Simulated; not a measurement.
# HgSnCu2S4, PBE: a self-consistent calculation at fixed positions

Program: an electronic-structure code (development build), plane waves with its own PAW datasets. The cell is disordered. It was generated, and needn't be a real material.

## Input

Lengths are in Å, energies in eV and positions fractional. Keys for the starting density, mixing and convergence are left out.

```yaml
crystal:
  lattice:
    - [4.155736, -1.511569, -4.33493]
    - [-0.128476, 5.742, 0.239851]
    - [2.144213, 1.058456, 5.349379]
  atoms:
    - { symbol: Hg, position: [0.731226, 0.285515, 0.126675] }
    - { symbol: Sn, position: [0.878344, 0.842566, 0.055268] }
    - { symbol: Cu, position: [0.453082, 0.057662, 0.460438] }
    - { symbol: Cu, position: [0.368913, 0.556146, 0.719592] }
    - { symbol: S, position: [0.9253, 0.309136, 0.764005] }
    - { symbol: S, position: [0.23135, 0.452965, 0.21818] }
    - { symbol: S, position: [0.330898, 0.885065, 0.991817] }
    - { symbol: S, position: [0.0062, 0.99862, 0.54251] }
kpoints:
  mp_grid: { grid: [4, 4, 4], shift: [0.0, 0.5, 0.5] }
magnetization:
  spin_polarized: false
scf:
  occupations: { method: fermi_dirac }
  lower_state_search: "off"
hamiltonian:
  pseudopotentials: { kind: paw }
  xc: pbe
basis:
  ecutwfc: 420
```

## Result

- Free energy: -36692.1039 eV per cell, -4586.5130 eV per atom (its zero depends on the PAW datasets)
- Energy extrapolated to zero smearing: -36692.0245 eV per cell
- Valence electrons: 96
- k-points at the start of the run: 32
- Spin: not polarised

Electrons near each atom are the smooth valence density's integral over a sphere (radii in Å: Hg 1.40, Sn 1.40, Cu 1.40, S 1.32). The spheres may overlap, only waves up to 11 Å⁻¹ are summed, and the values aren't ionic charges.

| Atom | Electrons |
|---|---|
| Hg 1 | 18.53 |
| Sn 2 | 12.00 |
| Cu 3 | 17.98 |
| Cu 4 | 17.99 |
| S 5 | 5.06 |
| S 6 | 5.01 |
| S 7 | 5.04 |
| S 8 | 5.04 |

Long-wave Fourier components of the smooth valence density, as its integral over the cell times exp(-iG·r), in electrons:

| h k l | d, Å | Re | Im |
|---|---|---|---|
| 0 1 0 | 5.478 | 4.39 | -9.84 |
| 1 0 0 | 5.428 | -15.0 | 0.41 |
| 0 0 1 | 5.243 | 3.84 | -1.71 |
| 1 0 -1 | 4.879 | -1.17 | 25.5 |
| 1 -1 0 | 4.374 | -13.4 | 2.67 |
| 1 -1 -1 | 4.322 | 23.5 | -12.8 |
| 0 1 1 | 3.988 | -22.9 | -11.0 |
| 0 1 -1 | 3.615 | 1.69 | 18.1 |
| 1 1 0 | 3.487 | 13.5 | 11.9 |
| 1 1 -1 | 3.208 | 16.2 | -7.94 |
| 1 0 1 | 3.184 | 33.6 | 13.5 |
| 2 -1 -1 | 2.987 | -9.19 | -3.51 |
| 2 0 -1 | 2.942 | -9.33 | -11.4 |
| 1 0 -2 | 2.853 | -12.5 | 15.0 |

This state isn't known to be the ground state.
